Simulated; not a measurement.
# Sb4Cu2Pd2, PBE: a self-consistent calculation at fixed positions

Program: an electronic-structure code (development build), plane waves with its own PAW datasets. The cell is a known structure type with other elements put in, then strained and with its atoms displaced. It was generated, and needn't be a real material.

## Input

Lengths are in Å, energies in eV and positions fractional. Keys for the starting density, mixing and convergence are left out.

```yaml
crystal:
  lattice:
    - [4.00485, -0.001044, -0.015013]
    - [-0.001044, 4.076136, 0.038747]
    - [-0.03544, 0.091468, 9.450716]
  atoms:
    - { symbol: Sb, position: [0.320831, 0.198026, 0.672415] }
    - { symbol: Sb, position: [0.745084, 0.829942, 0.350532] }
    - { symbol: Cu, position: [0.799171, 0.27614, 0.002429] }
    - { symbol: Cu, position: [0.225127, 0.767921, 0.976527] }
    - { symbol: Pd, position: [0.318902, 0.287045, 0.256792] }
    - { symbol: Pd, position: [0.720382, 0.783241, 0.763778] }
    - { symbol: Sb, position: [0.783695, 0.254179, 0.495455] }
    - { symbol: Sb, position: [0.278331, 0.684349, 0.487781] }
kpoints:
  mp_grid: { grid: [5, 5, 2], shift: [0.0, 0.5, 0.0] }
magnetization:
  spin_polarized: false
scf:
  occupations: { method: fermi_dirac }
  lower_state_search: "off"
hamiltonian:
  pseudopotentials: { kind: paw }
  xc: pbe
basis:
  ecutwfc: 420
```

## Result

- Free energy: -53119.3889 eV per cell, -6639.9236 eV per atom (its zero depends on the PAW datasets)
- Energy extrapolated to zero smearing: -53119.3300 eV per cell
- Valence electrons: 134
- k-points at the start of the run: 26
- Spin: not polarised

Electrons near each atom are the smooth valence density's integral over a sphere (radii in Å: Sb 1.40, Cu 1.40, Pd 1.40). The spheres may overlap, only waves up to 11 Å⁻¹ are summed, and the values aren't ionic charges.

| Atom | Electrons |
|---|---|
| Sb 1 | 13.55 |
| Sb 2 | 14.01 |
| Cu 3 | 18.07 |
| Cu 4 | 18.11 |
| Pd 5 | 17.28 |
| Pd 6 | 17.28 |
| Sb 7 | 14.04 |
| Sb 8 | 13.93 |

Long-wave Fourier components of the smooth valence density, as its integral over the cell times exp(-iG·r), in electrons:

| h k l | d, Å | Re | Im |
|---|---|---|---|
| 0 0 1 | 9.449 | -5.43 | 1.98 |
| 0 0 2 | 4.725 | 16.6 | 12.2 |
| 0 1 0 | 4.076 | 2.96 | -1.48 |
| 1 0 0 | 4.005 | -5.64 | 1.48 |
| 0 1 1 | 3.769 | -12.9 | 7.25 |
| 0 1 -1 | 3.716 | 11.7 | -3.63 |
| 1 0 -1 | 3.697 | 15.9 | -0.24 |
| 1 0 1 | 3.677 | 2.54 | -0.56 |
| 0 0 3 | 3.150 | 26.5 | -0.83 |
| 0 1 2 | 3.116 | -28.6 | 3.06 |
| 1 0 -2 | 3.066 | 27.3 | -1.32 |
| 0 1 -2 | 3.057 | 13.7 | -0.82 |
| 1 0 2 | 3.044 | 5.56 | 3.71 |
| 1 -1 0 | 2.857 | -8.42 | 5.12 |

This state isn't known to be the ground state.
